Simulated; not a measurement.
# Se8Ge4, PBE: a self-consistent calculation at fixed positions

Program: an electronic-structure code (development build), plane waves with its own PAW datasets. The cell is a known structure type with other elements put in, at an estimated volume. It was generated, and needn't be a real material.

## Input

Lengths are in Å, energies in eV and positions fractional. Keys for the starting density, mixing and convergence are left out.

```yaml
crystal:
  lattice:
    - [5.6303, 0.0, 0.0]
    - [0.0, 5.799924, 0.0]
    - [0.0, 0.0, 9.56764]
  atoms:
    - { symbol: Se, position: [0.541, 0.163, 0.996] }
    - { symbol: Se, position: [0.959, 0.837, 0.496] }
    - { symbol: Se, position: [0.041, 0.337, 0.004] }
    - { symbol: Se, position: [0.459, 0.663, 0.504] }
    - { symbol: Ge, position: [0.274, 0.023, 0.13] }
    - { symbol: Ge, position: [0.226, 0.977, 0.63] }
    - { symbol: Ge, position: [0.774, 0.477, 0.87] }
    - { symbol: Ge, position: [0.726, 0.523, 0.37] }
    - { symbol: Se, position: [0.378, 0.202, 0.385] }
    - { symbol: Se, position: [0.122, 0.798, 0.885] }
    - { symbol: Se, position: [0.878, 0.298, 0.615] }
    - { symbol: Se, position: [0.622, 0.702, 0.115] }
kpoints:
  mp_grid: { grid: [3, 3, 2], shift: [0.5, 0.0, 0.0] }
magnetization:
  spin_polarized: false
scf:
  occupations: { method: gaussian, width: 0.024 }
  lower_state_search: "off"
hamiltonian:
  pseudopotentials: { kind: paw }
  xc: pbe
basis:
  ecutwfc: 420
```

## Result

- Free energy: -60926.8633 eV per cell, -5077.2386 eV per atom (its zero depends on the PAW datasets)
- Energy extrapolated to zero smearing: -60926.8633 eV per cell
- Valence electrons: 184
- k-points at the start of the run: 8
- Spin: not polarised

Electrons near each atom are the smooth valence density's integral over a sphere (radii in Å: Se 1.40, Ge 1.40). The spheres may overlap, only waves up to 11 Å⁻¹ are summed, and the values aren't ionic charges.

| Atom | Electrons |
|---|---|
| Se 1 | 15.18 |
| Se 2 | 15.18 |
| Se 3 | 15.18 |
| Se 4 | 15.18 |
| Ge 5 | 13.04 |
| Ge 6 | 13.04 |
| Ge 7 | 13.04 |
| Ge 8 | 13.04 |
| Se 9 | 14.80 |
| Se 10 | 14.80 |
| Se 11 | 14.80 |
| Se 12 | 14.80 |

Long-wave Fourier components of the smooth valence density, as its integral over the cell times exp(-iG·r), in electrons:

| h k l | d, Å | Re | Im |
|---|---|---|---|
| 0 1 1 | 4.960 | 0.00 | -12.1 |
| 0 1 -1 | 4.960 | 0.00 | -12.1 |
| 1 0 1 | 4.852 | 0.00 | 29.6 |
| 1 0 -1 | 4.852 | 0.00 | -29.6 |
| 0 0 2 | 4.784 | 57.7 | 0.00 |
| 1 1 0 | 4.040 | 0.00 | -46.8 |
| 1 -1 0 | 4.040 | 0.00 | -46.8 |
| 1 1 1 | 3.722 | -21.0 | 26.1 |
| 1 1 -1 | 3.722 | -21.0 | -26.1 |
| 1 -1 1 | 3.722 | -21.0 | -26.1 |
| 1 -1 -1 | 3.722 | -21.0 | 26.1 |
| 0 1 2 | 3.691 | 0.00 | -26.3 |
| 0 1 -2 | 3.691 | 0.00 | 26.3 |
| 1 0 2 | 3.646 | -8.95 | 0.00 |

This state isn't known to be the ground state.
